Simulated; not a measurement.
# Sr2MoCoO6, r2SCAN: a self-consistent calculation at fixed positions

Program: an electronic-structure code (development build), plane waves with its own PAW datasets. The cell is a known structure type with other elements put in, then strained and with its atoms displaced. It was generated, and needn't be a real material.

## Input

Lengths are in Å, energies in eV and positions fractional. Keys for the starting density, mixing and convergence are left out.

```yaml
crystal:
  lattice:
    - [-2.6e-05, 5.606987, -0.004533]
    - [5.598337, -0.000398, -0.001608]
    - [2.798374, 2.805874, -3.984861]
  atoms:
    - { symbol: Sr, position: [0.251181, 0.747998, 0.504926] }
    - { symbol: Sr, position: [0.760639, 0.261728, 0.486928] }
    - { symbol: Mo, position: [5.0e-05, 0.984468, 0.012021] }
    - { symbol: Co, position: [0.497526, 0.50533, 0.989609] }
    - { symbol: O, position: [0.2526, 0.228958, 0.506477] }
    - { symbol: O, position: [0.753911, 0.767182, 0.476055] }
    - { symbol: O, position: [0.205167, 0.268586, 0.007251] }
    - { symbol: O, position: [0.798458, 0.73208, 0.978656] }
    - { symbol: O, position: [0.265165, 0.768719, 0.001294] }
    - { symbol: O, position: [0.728848, 0.221644, 0.006763] }
kpoints:
  mp_grid: { grid: [4, 4, 5], shift: [0.0, 0.0, 0.0] }
magnetization:
  spin_polarized: false
scf:
  occupations: { method: tetrahedron }
  lower_state_search: "off"
hamiltonian:
  pseudopotentials: { kind: paw }
  xc: r2scan
basis:
  ecutwfc: 500
```

## Result

- Free energy: -20629.0644 eV per cell, -2062.9064 eV per atom (its zero depends on the PAW datasets)
- Valence electrons: 87
- k-points at the start of the run: 42
- Spin: not polarised

Electrons near each atom are the smooth valence density's integral over a sphere (radii in Å: Sr 1.40, Mo 1.40, Co 1.39, O 0.95). The spheres may overlap, only waves up to 11 Å⁻¹ are summed, and the values aren't ionic charges.

| Atom | Electrons |
|---|---|
| Sr 1 | 8.02 |
| Sr 2 | 8.01 |
| Mo 3 | 13.56 |
| Co 4 | 16.82 |
| O 5 | 5.70 |
| O 6 | 5.78 |
| O 7 | 5.74 |
| O 8 | 5.74 |
| O 9 | 5.76 |
| O 10 | 5.71 |

Long-wave Fourier components of the smooth valence density, as the integral over the cell of the density times exp(-iG·r), in electrons:

| h k l | d, Å | Re | Im |
|---|---|---|---|
| 1 0 1 | 4.588 | -1.81 | -1.73 |
| 1 0 0 | 4.582 | -1.98 | -0.32 |
| 0 1 1 | 4.580 | -5.57 | -0.33 |
| 0 1 0 | 4.580 | -3.30 | 1.47 |
| 0 0 1 | 3.982 | 21.6 | -0.49 |
| 1 -1 0 | 3.962 | 20.5 | -0.47 |
| 1 1 1 | 3.962 | 21.2 | 1.80 |
| 1 1 2 | 2.810 | 18.6 | -0.70 |
| 1 -1 1 | 2.810 | 18.5 | 0.75 |
| 1 -1 -1 | 2.807 | 17.8 | -0.39 |
| 1 1 0 | 2.807 | 18.7 | 0.49 |
| 2 0 1 | 2.804 | 20.0 | 0.06 |
| 0 2 1 | 2.799 | 19.4 | 0.56 |
| 1 0 2 | 2.401 | -6.93 | -2.59 |

This state isn't known to be the ground state. Spin polarisation was switched off, and a magnetic state may lie much lower.
